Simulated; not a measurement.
# Gd2Pd2, r2SCAN: a self-consistent calculation at fixed positions

Program: an electronic-structure code (development build), plane waves with its own PAW datasets. The cell matches entry 1522695 of the Crystallography Open Database, at 0.968 times its volume per atom.

## Input

Lengths are in Å, energies in eV and positions fractional. Keys for the starting density, mixing and convergence are left out.

```yaml
crystal:
  lattice:
    - [1.84780011, 5.21795803, 0.0]
    - [1.84780011, -5.21795803, 0.0]
    - [0.0, 0.0, -4.49881955]
  atoms:
    - { symbol: Gd, position: [0.14, 0.86, 0.75], spin: -4.0 }
    - { symbol: Gd, position: [0.86, 0.14, 0.25], spin: -4.0 }
    - { symbol: Pd, position: [0.415, 0.585, 0.75], spin: -0.18 }
    - { symbol: Pd, position: [0.585, 0.415, 0.25], spin: -0.18 }
kpoints:
  mp_grid: { grid: [5, 5, 4], shift: [0.0, 0.0, 0.5] }
magnetization:
  spin_polarized: true
scf:
  occupations: { method: fermi_dirac, width: 0.0441 }
  lower_state_search: "off"
hamiltonian:
  pseudopotentials: { kind: paw }
  xc: r2scan
basis:
  ecutwfc: 500
```

## Result

- Free energy: -32667.3222 eV per cell, -8166.8305 eV per atom (its zero depends on the PAW datasets)
- Valence electrons: 72
- Spin: collinear
- Total spin moment of the cell: about -14.8 μB

Electrons near each atom are the smooth valence density's integral over a sphere (radii in Å: Gd 1.40, Pd 1.40). The spheres may overlap, only waves up to 11 Å⁻¹ are summed, and the values aren't ionic charges. The spin moments are the program's own, from other spheres that don't overlap.

| Atom | Electrons | Spin moment, μB |
|---|---|---|
| Gd 1 | 15.76 | -7.10 |
| Gd 2 | 15.76 | -7.10 |
| Pd 3 | 17.47 | 0.02 |
| Pd 4 | 17.47 | 0.02 |

Long-wave Fourier components of the smooth valence density, as its integral over the cell times exp(-iG·r), in electrons:

| h k l | d, Å | Re | Im |
|---|---|---|---|
| 1 -1 0 | 5.218 | 9.49 | 0.00 |
| 0 1 0 | 3.484 | -7.48 | 0.00 |
| 1 0 0 | 3.484 | -7.48 | 0.00 |
| 1 -1 1 | 3.407 | 0.04 | 0.00 |
| 1 -1 -1 | 3.407 | -0.04 | 0.00 |
| 0 1 1 | 2.754 | -25.9 | 0.00 |
| 0 1 -1 | 2.754 | 25.9 | 0.00 |
| 1 0 1 | 2.754 | 25.9 | 0.00 |
| 1 0 -1 | 2.754 | -25.9 | 0.00 |
| 2 -2 0 | 2.609 | -28.1 | 0.00 |
| 1 -2 0 | 2.533 | -14.8 | 0.00 |
| 2 -1 0 | 2.533 | -14.8 | 0.00 |
| 2 -2 1 | 2.257 | -20.3 | 0.00 |
| 2 -2 -1 | 2.257 | 20.3 | 0.00 |

This state isn't known to be the ground state.
